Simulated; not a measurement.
# Tb2O2Br2, r2SCANh: a self-consistent calculation at fixed positions

Program: an electronic-structure code (development build), plane waves with its own PAW datasets. The cell is a known structure type with other elements put in, at an estimated volume. It was generated, and needn't be a real material.

## Input

Lengths are in Å, energies in eV and positions fractional. Keys for the starting density, mixing and convergence are left out.

```yaml
crystal:
  lattice:
    - [4.00783039, 0.0, 0.0]
    - [0.0, 4.00783039, 0.0]
    - [0.0, 0.0, 7.11547119]
  atoms:
    - { symbol: Tb, position: [0.0, 0.5, 0.164] }
    - { symbol: Tb, position: [0.5, 0.0, 0.836] }
    - { symbol: O, position: [0.0, 0.0, 0.0] }
    - { symbol: O, position: [0.5, 0.5, 0.0] }
    - { symbol: Br, position: [0.0, 0.5, 0.635] }
    - { symbol: Br, position: [0.5, 0.0, 0.365] }
kpoints:
  mp_grid: { grid: [3, 3, 2], shift: [0, 0, 0] }
magnetization:
  spin_polarized: false
scf:
  occupations: { method: gaussian, width: 0.2843 }
hamiltonian:
  pseudopotentials: { kind: paw }
  xc: r2scanh
basis:
  ecutwfc: 500
```

## Result

The hybrid ran on the mesh above. Its free energy and density were then corrected to a 5×5×3 mesh, by adding the change that an r2SCAN run showed between the two meshes.

- Free energy: -26634.8595 eV per cell, -4439.1433 eV per atom (its zero depends on the PAW datasets)
- Valence electrons: 64
- Spin: not polarised

Electrons near each atom are the smooth valence density's integral over a sphere (radii in Å: Tb 1.40, O 0.95, Br 1.40). The spheres may overlap, only waves up to 11 Å⁻¹ are summed, and the values aren't ionic charges.

| Atom | Electrons |
|---|---|
| Tb 1 | 16.68 |
| Tb 2 | 16.68 |
| O 3 | 5.75 |
| O 4 | 5.75 |
| Br 5 | 6.18 |
| Br 6 | 6.18 |

Long-wave Fourier components of the smooth valence density, as its integral over the cell times exp(-iG·r), in electrons:

| h k l | d, Å | Re | Im |
|---|---|---|---|
| 0 0 1 | 7.115 | 21.1 | 0.00 |
| 0 0 2 | 3.558 | -2.96 | 0.00 |
| 0 1 1 | 3.492 | -0.03 | 16.3 |
| 0 1 -1 | 3.492 | 0.03 | -16.3 |
| 1 0 1 | 3.492 | 0.00 | -16.3 |
| 1 0 -1 | 3.492 | 0.00 | 16.3 |
| 1 1 0 | 2.834 | -18.3 | -0.03 |
| 1 -1 0 | 2.834 | -18.3 | 0.03 |
| 0 1 2 | 2.661 | -0.02 | 22.9 |
| 0 1 -2 | 2.661 | 0.02 | -22.9 |
| 1 0 2 | 2.661 | 0.00 | -22.9 |
| 1 0 -2 | 2.661 | 0.00 | 22.9 |
| 1 1 1 | 2.633 | 0.61 | -0.01 |
| 1 1 -1 | 2.633 | 0.61 | -0.01 |

This state isn't known to be the ground state.
